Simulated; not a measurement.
# S4Nb2Sn2, PBE: a self-consistent calculation at fixed positions

Program: an electronic-structure code (development build), plane waves with its own PAW datasets. The cell is strained, with displaced atoms. It was generated, and needn't be a real material.

## Input

Lengths are in Å, energies in eV and positions fractional. Keys for the starting density, mixing and convergence are left out.

```yaml
crystal:
  lattice:
    - [3.295032, 0.007522, -0.000561]
    - [-1.641002, 2.845498, -0.011291]
    - [-0.002934, -0.069826, 17.147371]
  atoms:
    - { symbol: S, position: [0.073064, 0.028263, 0.165587] }
    - { symbol: S, position: [0.991649, 0.97311, 0.65904] }
    - { symbol: S, position: [0.936616, 0.989824, 0.342079] }
    - { symbol: S, position: [0.008911, 0.003741, 0.843734] }
    - { symbol: Nb, position: [0.337495, 0.670862, 0.238326] }
    - { symbol: Nb, position: [0.646374, 0.358294, 0.749251] }
    - { symbol: Sn, position: [0.001248, 0.971161, 0.00146] }
    - { symbol: Sn, position: [0.002755, 0.979257, 0.499661] }
kpoints:
  mp_grid: { grid: [6, 6, 1], shift: [0.0, 0.5, 0.5] }
magnetization:
  spin_polarized: false
scf:
  occupations: { method: fermi_dirac }
  lower_state_search: "off"
hamiltonian:
  pseudopotentials: { kind: paw }
  xc: pbe
basis:
  ecutwfc: 420
```

## Result

- Free energy: -24766.6909 eV per cell, -3095.8364 eV per atom (its zero depends on the PAW datasets)
- Energy extrapolated to zero smearing: -24766.6469 eV per cell
- Valence electrons: 78
- k-points at the start of the run: 18
- Spin: not polarised

Electrons near each atom are the smooth valence density's integral over a sphere (radii in Å: S 1.32, Nb 1.40, Sn 1.40). The spheres may overlap, only waves up to 11 Å⁻¹ are summed, and the values aren't ionic charges.

| Atom | Electrons |
|---|---|
| S 1 | 5.91 |
| S 2 | 5.56 |
| S 3 | 5.37 |
| S 4 | 5.49 |
| Nb 5 | 11.85 |
| Nb 6 | 11.57 |
| Sn 7 | 12.12 |
| Sn 8 | 12.12 |

Long-wave Fourier components of the smooth valence density, as the integral over the cell of the density times exp(-iG·r), in electrons:

| h k l | d, Å | Re | Im |
|---|---|---|---|
| 0 0 1 | 17.147 | 0.71 | -0.28 |
| 0 0 2 | 8.573 | -7.01 | -1.70 |
| 0 0 3 | 5.716 | -2.16 | 0.08 |
| 0 0 4 | 4.287 | 28.4 | 3.18 |
| 0 0 5 | 3.429 | 3.07 | -0.32 |
| 1 0 0 | 2.858 | 17.4 | -0.76 |
| 0 0 6 | 2.858 | 12.8 | -4.26 |
| 0 1 0 | 2.849 | 17.7 | 3.15 |
| 1 -1 0 | 2.847 | 19.8 | -3.49 |
| 1 0 -1 | 2.821 | 10.2 | -1.20 |
| 1 0 1 | 2.817 | -10.8 | -1.85 |
| 0 1 -1 | 2.814 | -10.2 | 1.39 |
| 1 -1 1 | 2.810 | 11.6 | 1.15 |
| 0 1 1 | 2.807 | 9.55 | -0.81 |

This state isn't known to be the ground state.
